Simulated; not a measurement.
# S2Si2Lu2, LC-ωPBE: a self-consistent calculation at fixed positions

Program: an electronic-structure code (development build), plane waves with its own PAW datasets. The cell is a known structure type with other elements put in, then strained and with its atoms displaced. It was generated, and needn't be a real material.

## Input

Lengths are in Å, energies in eV and positions fractional. Keys for the starting density, mixing and convergence are left out.

```yaml
crystal:
  lattice:
    - [3.826405, -0.108312, -0.022987]
    - [-0.108312, 3.887895, -0.138333]
    - [-0.040719, -0.245047, 6.667866]
  atoms:
    - { symbol: S, position: [0.255322, 0.245054, 0.653731] }
    - { symbol: S, position: [0.765238, 0.740884, 0.365841] }
    - { symbol: Si, position: [0.750241, 0.254391, 0.009226] }
    - { symbol: Si, position: [0.25597, 0.76941, 0.997411] }
    - { symbol: Lu, position: [0.250379, 0.301, 0.22602] }
    - { symbol: Lu, position: [0.767662, 0.727591, 0.76313] }
kpoints:
  mp_grid: { grid: [3, 3, 2], shift: [0, 0, 0] }
magnetization:
  spin_polarized: false
scf:
  occupations: { method: fermi_dirac, width: 0.0414 }
hamiltonian:
  pseudopotentials: { kind: paw }
  xc: lc_wpbe
total_charge: 2
basis:
  ecutwfc: 420
```

## Result

The hybrid ran on the mesh above. Its free energy and density were then corrected to a 5×5×3 mesh, by adding the change that a PBE run showed between the two meshes.

- Free energy: -32555.0888 eV per cell, -5425.8481 eV per atom (its zero depends on the PAW datasets)
- Valence electrons: 68
- k-points at the start of the run: 10
- Spin: not polarised

Electrons near each atom are the smooth valence density's integral over a sphere (radii in Å: S 1.32, Si 1.40, Lu 1.40). The spheres may overlap, only waves up to 11 Å⁻¹ are summed, and the values aren't ionic charges.

| Atom | Electrons |
|---|---|
| S 1 | 5.19 |
| S 2 | 5.21 |
| Si 3 | 3.54 |
| Si 4 | 3.52 |
| Lu 5 | 23.14 |
| Lu 6 | 23.05 |

Long-wave Fourier components of the smooth valence density, as its integral over the cell times exp(-iG·r), in electrons:

| h k l | d, Å | Re | Im |
|---|---|---|---|
| 0 0 1 | 6.654 | 5.08 | 0.42 |
| 0 1 0 | 3.876 | -8.88 | 0.78 |
| 1 0 0 | 3.822 | 2.26 | -0.14 |
| 0 1 -1 | 3.460 | 29.6 | -4.89 |
| 1 0 -1 | 3.336 | 30.9 | -3.29 |
| 0 0 2 | 3.327 | -33.7 | -2.36 |
| 1 0 1 | 3.292 | -30.8 | 0.21 |
| 0 1 1 | 3.248 | -30.8 | 1.89 |
| 1 -1 0 | 2.802 | 34.7 | 0.43 |
| 1 1 0 | 2.647 | -33.7 | 4.52 |
| 1 -1 1 | 2.622 | 8.65 | 1.26 |
| 0 1 -2 | 2.620 | 18.0 | -1.58 |
| 1 -1 -1 | 2.545 | -8.21 | 0.02 |
| 1 0 -2 | 2.528 | 8.81 | -0.51 |

This state isn't known to be the ground state.
